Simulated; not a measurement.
# CH4, PBE: a self-consistent calculation at fixed positions

Program: an electronic-structure code (development build), plane waves with its own PAW datasets. The system is an isolated atom, molecule or cluster in a periodic box.

## Input

Lengths are in Å, energies in eV and positions fractional. Keys for the starting density, mixing and convergence are left out.

```yaml
crystal:
  lattice:
    - [12.79552, 0.0, 0.0]
    - [0.0, 12.989918, 0.0]
    - [0.0, 0.0, 12.686153]
  atoms:
    - { symbol: C, position: [0.4773024, 0.502459501, 0.487744568] }
    - { symbol: H, position: [0.452784657, 0.428284297, 0.455647477] }
    - { symbol: H, position: [0.434791102, 0.515068207, 0.561460603] }
    - { symbol: H, position: [0.456878899, 0.571715703, 0.438539397] }
    - { symbol: H, position: [0.565208898, 0.496001758, 0.504333231] }
kpoints:
  mp_grid: { grid: [1, 1, 1], shift: [0.0, 0.0, 0.0] }
magnetization:
  spin_polarized: false
scf:
  occupations: { method: gaussian, width: 0.1347 }
  lower_state_search: "off"
hamiltonian:
  pseudopotentials: { kind: paw }
  xc: pbe
basis:
  ecutwfc: 420
```

## Result

- Free energy: -315.6067 eV per cell, -63.1213 eV per atom (its zero depends on the PAW datasets)
- Energy extrapolated to zero smearing: -315.6067 eV per cell
- Valence electrons: 8
- k-points at the start of the run: 1
- Spin: not polarised

Electrons near each atom are the smooth valence density's integral over a sphere (radii in Å: C 1.06, H 0.66). The spheres may overlap, only waves up to 11 Å⁻¹ are summed, and the values aren't ionic charges.

| Atom | Electrons |
|---|---|
| C 1 | 4.50 |
| H 2 | 0.87 |
| H 3 | 0.87 |
| H 4 | 0.83 |
| H 5 | 0.80 |

Long-wave Fourier components of the smooth valence density, as its integral over the cell times exp(-iG·r), in electrons:

| h k l | d, Å | Re | Im |
|---|---|---|---|
| 0 1 0 | 12.990 | -7.60 | 0.13 |
| 1 0 0 | 12.796 | -7.51 | -1.09 |
| 0 0 1 | 12.686 | -7.59 | -0.54 |
| 1 1 0 | 9.116 | 7.18 | 0.89 |
| 1 -1 0 | 9.116 | 7.10 | 1.14 |
| 0 1 1 | 9.076 | 7.23 | 0.37 |
| 0 1 -1 | 9.076 | 7.20 | -0.58 |
| 1 0 1 | 9.009 | 7.05 | 1.54 |
| 1 0 -1 | 9.009 | 7.21 | 0.48 |
| 1 1 1 | 7.403 | -6.76 | -1.30 |
| 1 1 -1 | 7.403 | -6.87 | -0.38 |
| 1 -1 1 | 7.403 | -6.67 | -1.51 |
| 1 -1 -1 | 7.403 | -6.83 | -0.57 |
| 0 2 0 | 6.495 | 6.53 | -0.23 |

This state isn't known to be the ground state.
